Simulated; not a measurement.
# Au4Br4, r2SCAN: a self-consistent calculation at fixed positions

Program: an electronic-structure code (development build), plane waves with its own PAW datasets. The cell is a known structure type with other elements put in, at an estimated volume. It was generated, and needn't be a real material.

## Input

Lengths are in Å, energies in eV and positions fractional. Keys for the starting density, mixing and convergence are left out.

```yaml
crystal:
  lattice:
    - [4.113218, 0.0, 0.0]
    - [0.0, 4.113218, 0.0]
    - [0.0, 0.0, 12.982639]
  atoms:
    - { symbol: Au, position: [0.0, 0.0, 0.0] }
    - { symbol: Au, position: [0.5, 0.0, 0.5] }
    - { symbol: Au, position: [0.5, 0.5, 0.0] }
    - { symbol: Au, position: [0.0, 0.5, 0.5] }
    - { symbol: Br, position: [0.25, 0.25, 0.153] }
    - { symbol: Br, position: [0.25, 0.25, 0.653] }
    - { symbol: Br, position: [0.75, 0.75, 0.347] }
    - { symbol: Br, position: [0.75, 0.75, 0.847] }
kpoints:
  mp_grid: { grid: [5, 5, 2], shift: [0.0, 0.0, 0.5] }
magnetization:
  spin_polarized: false
scf:
  occupations: { method: gaussian, width: 0.0191 }
  lower_state_search: "off"
hamiltonian:
  pseudopotentials: { kind: paw }
  xc: r2scan
basis:
  ecutwfc: 500
```

## Result

- Free energy: -63826.7216 eV per cell, -7978.3402 eV per atom (its zero depends on the PAW datasets)
- Energy extrapolated to zero smearing: -63826.7216 eV per cell
- Valence electrons: 104
- k-points at the start of the run: 6
- Spin: not polarised

Electrons near each atom are the smooth valence density's integral over a sphere (radii in Å: Au 1.40, Br 1.40). The spheres may overlap, only waves up to 11 Å⁻¹ are summed, and the values aren't ionic charges.

| Atom | Electrons |
|---|---|
| Au 1 | 17.88 |
| Au 2 | 17.88 |
| Au 3 | 17.88 |
| Au 4 | 17.88 |
| Br 5 | 6.17 |
| Br 6 | 6.17 |
| Br 7 | 6.17 |
| Br 8 | 6.17 |

Long-wave Fourier components of the smooth valence density, as its integral over the cell times exp(-iG·r), in electrons:

| h k l | d, Å | Re | Im |
|---|---|---|---|
| 0 0 2 | 6.491 | 59.8 | 0.00 |
| 0 1 2 | 3.474 | -13.3 | 0.00 |
| 0 1 -2 | 3.474 | 13.3 | 0.00 |
| 1 0 2 | 3.474 | -13.3 | 0.00 |
| 1 0 -2 | 3.474 | 13.3 | 0.00 |
| 0 0 4 | 3.246 | 40.0 | 0.00 |
| 1 1 0 | 2.909 | -10.3 | 0.00 |
| 1 -1 0 | 2.909 | 10.3 | 0.00 |
| 1 1 1 | 2.838 | 44.4 | 0.00 |
| 1 1 -1 | 2.838 | 44.4 | 0.00 |
| 1 -1 1 | 2.838 | 44.4 | 0.00 |
| 1 -1 -1 | 2.838 | 44.4 | 0.00 |
| 1 1 2 | 2.654 | 2.99 | 0.00 |
| 1 1 -2 | 2.654 | 2.99 | 0.00 |

This state isn't known to be the ground state.
